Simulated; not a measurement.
# MoSe, PBE: a self-consistent calculation at fixed positions

Program: an electronic-structure code (development build), plane waves with its own PAW datasets. The system is an isolated atom, molecule or cluster in a periodic box.

## Input

Lengths are in Å, energies in eV and positions fractional. Keys for the starting density, mixing and convergence are left out.

```yaml
crystal:
  lattice:
    - [10.571585, 0.0, 0.0]
    - [0.0, 9.591875, 0.0]
    - [0.0, 0.0, 5.93022]
  atoms:
    - { symbol: Mo, position: [0.423517, 0.322062, 0.021614] }
    - { symbol: Se, position: [0.273068, 0.072386, 0.925079] }
kpoints:
  mp_grid: { grid: [1, 1, 1], shift: [0.0, 0.0, 0.0] }
magnetization:
  spin_polarized: false
scf:
  occupations: { method: fermi_dirac }
  lower_state_search: "off"
hamiltonian:
  pseudopotentials: { kind: paw }
  xc: pbe
basis:
  ecutwfc: 420
```

## Result

- Free energy: -10415.9932 eV per cell, -5207.9966 eV per atom (its zero depends on the PAW datasets)
- Energy extrapolated to zero smearing: -10415.7136 eV per cell
- Valence electrons: 30
- k-points at the start of the run: 1
- Spin: not polarised

Electrons near each atom are the smooth valence density's integral over a sphere (radii in Å: Mo 1.40, Se 1.40). The spheres may overlap, only waves up to 11 Å⁻¹ are summed, and the values aren't ionic charges.

| Atom | Electrons |
|---|---|
| Mo 1 | 12.03 |
| Se 2 | 14.60 |

Long-wave Fourier components of the smooth valence density, as its integral over the cell times exp(-iG·r), in electrons:

| h k l | d, Å | Re | Im |
|---|---|---|---|
| 1 0 0 | 10.572 | -13.8 | -21.5 |
| 0 1 0 | 9.592 | 8.37 | -18.5 |
| 1 1 0 | 7.104 | -9.03 | -0.01 |
| 1 -1 0 | 7.104 | 14.3 | -21.4 |
| 0 0 1 | 5.930 | 24.1 | 5.01 |
| 2 0 0 | 5.286 | -7.04 | 13.2 |
| 1 0 1 | 5.172 | -5.84 | -16.9 |
| 1 0 -1 | 5.172 | -16.9 | -17.6 |
| 0 1 1 | 5.044 | 7.88 | -8.94 |
| 0 1 -1 | 5.044 | 4.95 | -21.3 |
| 0 2 0 | 4.796 | 1.46 | -2.38 |
| 2 1 0 | 4.629 | -4.45 | -0.01 |
| 2 -1 0 | 4.629 | -23.5 | -0.55 |
| 1 1 1 | 4.552 | -0.87 | -2.85 |

This state isn't known to be the ground state.
